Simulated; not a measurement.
# NCH3, r2SCAN: a self-consistent calculation at fixed positions

Program: an electronic-structure code (development build), plane waves with its own PAW datasets. The system is an isolated atom, molecule or cluster in a periodic box.

## Input

Lengths are in Å, energies in eV and positions fractional. Keys for the starting density, mixing and convergence are left out.

```yaml
crystal:
  lattice:
    - [10.619309, 0.0, 0.0]
    - [0.0, 11.577681, 0.0]
    - [0.0, 0.0, 11.154189]
  atoms:
    - { symbol: "N", position: [0.564419235, 0.479177219, 0.557701004] }
    - { symbol: C, position: [0.502140687, 0.513713609, 0.454478508] }
    - { symbol: H, position: [0.544508719, 0.399524469, 0.585306734] }
    - { symbol: H, position: [0.523413657, 0.600475531, 0.423091066] }
    - { symbol: H, position: [0.435580765, 0.458545589, 0.414693266] }
kpoints:
  mp_grid: { grid: [1, 1, 1], shift: [0.0, 0.0, 0.0] }
magnetization:
  spin_polarized: false
scf:
  occupations: { method: gaussian, width: 0.1751 }
  lower_state_search: "off"
hamiltonian:
  pseudopotentials: { kind: paw }
  xc: r2scan
basis:
  ecutwfc: 500
```

## Result

- Free energy: -683.3642 eV per cell, -136.6728 eV per atom (its zero depends on the PAW datasets)
- Energy extrapolated to zero smearing: -683.3642 eV per cell
- Valence electrons: 12
- k-points at the start of the run: 1
- Spin: not polarised

Electrons near each atom are the smooth valence density's integral over a sphere (radii in Å: N 1.02, C 1.06, H 0.66). The spheres may overlap, only waves up to 11 Å⁻¹ are summed, and the values aren't ionic charges.

| Atom | Electrons |
|---|---|
| N 1 | 5.19 |
| C 2 | 4.48 |
| H 3 | 1.01 |
| H 4 | 0.88 |
| H 5 | 0.93 |

Long-wave Fourier components of the smooth valence density, as its integral over the cell times exp(-iG·r), in electrons:

| h k l | d, Å | Re | Im |
|---|---|---|---|
| 0 1 0 | 11.578 | -11.2 | -0.48 |
| 0 0 1 | 11.154 | -10.7 | 0.33 |
| 1 0 0 | 10.619 | -11.0 | 2.12 |
| 0 1 1 | 8.033 | 10.7 | 0.08 |
| 0 1 -1 | 8.033 | 9.41 | 0.74 |
| 1 1 0 | 7.826 | 10.4 | -1.60 |
| 1 -1 0 | 7.826 | 10.0 | -2.38 |
| 1 0 1 | 7.691 | 8.88 | -2.10 |
| 1 0 -1 | 7.691 | 10.7 | -1.73 |
| 1 1 1 | 6.406 | -9.08 | 1.85 |
| 1 1 -1 | 6.406 | -9.66 | 1.06 |
| 1 -1 1 | 6.406 | -7.51 | 2.11 |
| 1 -1 -1 | 6.406 | -10.5 | 2.14 |
| 0 2 0 | 5.789 | 9.17 | 0.89 |

This state isn't known to be the ground state.
